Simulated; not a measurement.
# CaTiO3, PBE0: a self-consistent calculation at fixed positions

Program: an electronic-structure code (development build), plane waves with its own PAW datasets. The cell is strained, with displaced atoms. It was generated, and needn't be a real material.

## Input

Lengths are in Å, energies in eV and positions fractional. Keys for the starting density, mixing and convergence are left out.

```yaml
crystal:
  lattice:
    - [3.925365, 0.002814, -1.9e-05]
    - [0.002814, 3.917559, -0.033276]
    - [-1.9e-05, -0.033276, 3.916309]
  atoms:
    - { symbol: Ca, position: [0.978324, 0.017984, 0.025959] }
    - { symbol: Ti, position: [0.49513, 0.510269, 0.491094] }
    - { symbol: O, position: [0.99954, 0.520096, 0.506569] }
    - { symbol: O, position: [0.480649, 0.012436, 0.512932] }
    - { symbol: O, position: [0.509147, 0.495245, 0.001858] }
kpoints:
  mp_grid: { grid: [2, 2, 2], shift: [0, 0, 0] }
magnetization:
  spin_polarized: true
scf:
  occupations: { method: fermi_dirac, width: 0.0168 }
hamiltonian:
  pseudopotentials: { kind: paw }
  xc: pbe0
basis:
  ecutwfc: 420
```

## Result

The hybrid ran on the mesh above. Its free energy and density were then corrected to a 5×5×5 mesh, by adding the change that a PBE run showed between the two meshes.

- Free energy: -6027.4051 eV per cell, -1205.4810 eV per atom (its zero depends on the PAW datasets)
- Valence electrons: 40
- k-points at the start of the run: 8
- Spin: collinear, with every site's spin moment under 0.01 μB

Electrons near each atom are the smooth valence density's integral over a sphere (radii in Å: Ca 1.40, Ti 1.40, O 0.95). The spheres may overlap, only waves up to 11 Å⁻¹ are summed, and the values aren't ionic charges.

| Atom | Electrons |
|---|---|
| Ca 1 | 8.28 |
| Ti 2 | 11.89 |
| O 3 | 5.76 |
| O 4 | 5.76 |
| O 5 | 5.76 |

Long-wave Fourier components of the smooth valence density, as the integral over the cell of the density times exp(-iG·r), in electrons:

| h k l | d, Å | Re | Im |
|---|---|---|---|
| 1 0 0 | 3.925 | -6.93 | 0.35 |
| 0 1 0 | 3.917 | -6.91 | -0.13 |
| 0 0 1 | 3.916 | -6.97 | -1.01 |
| 0 1 -1 | 2.793 | 7.49 | -1.11 |
| 1 1 0 | 2.775 | 7.55 | 0.13 |
| 1 0 1 | 2.772 | 7.49 | 1.09 |
| 1 0 -1 | 2.772 | 7.19 | 2.25 |
| 1 -1 0 | 2.771 | 7.42 | 0.13 |
| 0 1 1 | 2.746 | 7.24 | -1.57 |
| 1 1 -1 | 2.277 | 9.44 | 1.38 |
| 1 -1 1 | 2.275 | 9.51 | -0.09 |
| 1 1 1 | 2.251 | 9.31 | -1.57 |
| 1 -1 -1 | 2.249 | 8.84 | 2.79 |
| 2 0 0 | 1.963 | 16.7 | 1.60 |

This state isn't known to be the ground state. A hybrid can settle in a wrong state on a partly filled d or f shell, so these values are doubtful.
